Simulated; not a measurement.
# Cu2ZnSnS4, r2SCAN: a self-consistent calculation at fixed positions

Program: an electronic-structure code (development build), plane waves with its own PAW datasets. The cell matches entry 4328658 of the Crystallography Open Database, at 0.991 times its volume per atom.

## Input

Lengths are in Å, energies in eV and positions fractional. Keys for the starting density, mixing and convergence are left out.

```yaml
crystal:
  lattice:
    - [-2.70852841, 2.70852841, 5.40768647]
    - [2.70852841, -2.70852841, 5.40768647]
    - [2.70852841, 2.70852841, -5.40768647]
  atoms:
    - { symbol: Cu, position: [0.0, 0.0, 0.0] }
    - { symbol: Cu, position: [0.75, 0.25, 0.5] }
    - { symbol: Zn, position: [0.25, 0.75, 0.5] }
    - { symbol: Sn, position: [0.5, 0.5, 0.0] }
    - { symbol: S, position: [0.37161, 0.88441, 0.9996] }
    - { symbol: S, position: [0.11559, 0.11519, 0.4872] }
    - { symbol: S, position: [0.88481, 0.37201, 0.0004] }
    - { symbol: S, position: [0.62799, 0.62839, 0.5128] }
kpoints:
  mp_grid: { grid: [4, 4, 5], shift: [0.5, 0.5, 0.0] }
magnetization:
  spin_polarized: true
scf:
  occupations: { method: gaussian, width: 0.0262 }
hamiltonian:
  pseudopotentials: { kind: paw }
  xc: r2scan
basis:
  ecutwfc: 500
```

## Result

- Free energy: -26254.6005 eV per cell, -3281.8251 eV per atom (its zero depends on the PAW datasets)
- Energy extrapolated to zero smearing: -26254.6005 eV per cell
- Valence electrons: 88
- k-points at the start of the run: 40
- Spin: collinear, with every site's spin moment under 0.01 μB

Electrons near each atom are the smooth valence density's integral over a sphere (radii in Å: Cu 1.40, Zn 1.40, Sn 1.40, S 1.32). The spheres may overlap, only waves up to 11 Å⁻¹ are summed, and the values aren't ionic charges.

| Atom | Electrons |
|---|---|
| Cu 1 | 18.70 |
| Cu 2 | 18.70 |
| Zn 3 | 11.50 |
| Sn 4 | 12.39 |
| S 5 | 5.49 |
| S 6 | 5.49 |
| S 7 | 5.49 |
| S 8 | 5.49 |

Long-wave Fourier components of the smooth valence density, as its integral over the cell times exp(-iG·r), in electrons:

| h k l | d, Å | Re | Im |
|---|---|---|---|
| 1 1 -1 | 5.408 | 0.13 | 0.00 |
| 0 1 0 | 4.843 | 6.61 | -6.78 |
| 0 1 -1 | 4.843 | 6.61 | 6.78 |
| 1 0 0 | 4.843 | 6.61 | 6.78 |
| 1 0 -1 | 4.843 | 6.61 | -6.78 |
| 0 0 1 | 3.830 | 0.16 | 0.00 |
| 1 -1 0 | 3.830 | 0.16 | 0.00 |
| 0 2 -1 | 3.126 | 46.7 | 11.3 |
| 1 1 0 | 3.126 | 46.7 | -11.3 |
| 1 1 -2 | 3.126 | 46.7 | -11.3 |
| 2 0 -1 | 3.126 | 46.7 | 11.3 |
| 1 2 -2 | 3.001 | 6.29 | -6.22 |
| 1 2 -1 | 3.001 | 6.29 | 6.22 |
| 2 1 -2 | 3.001 | 6.29 | 6.22 |

This state isn't known to be the ground state.
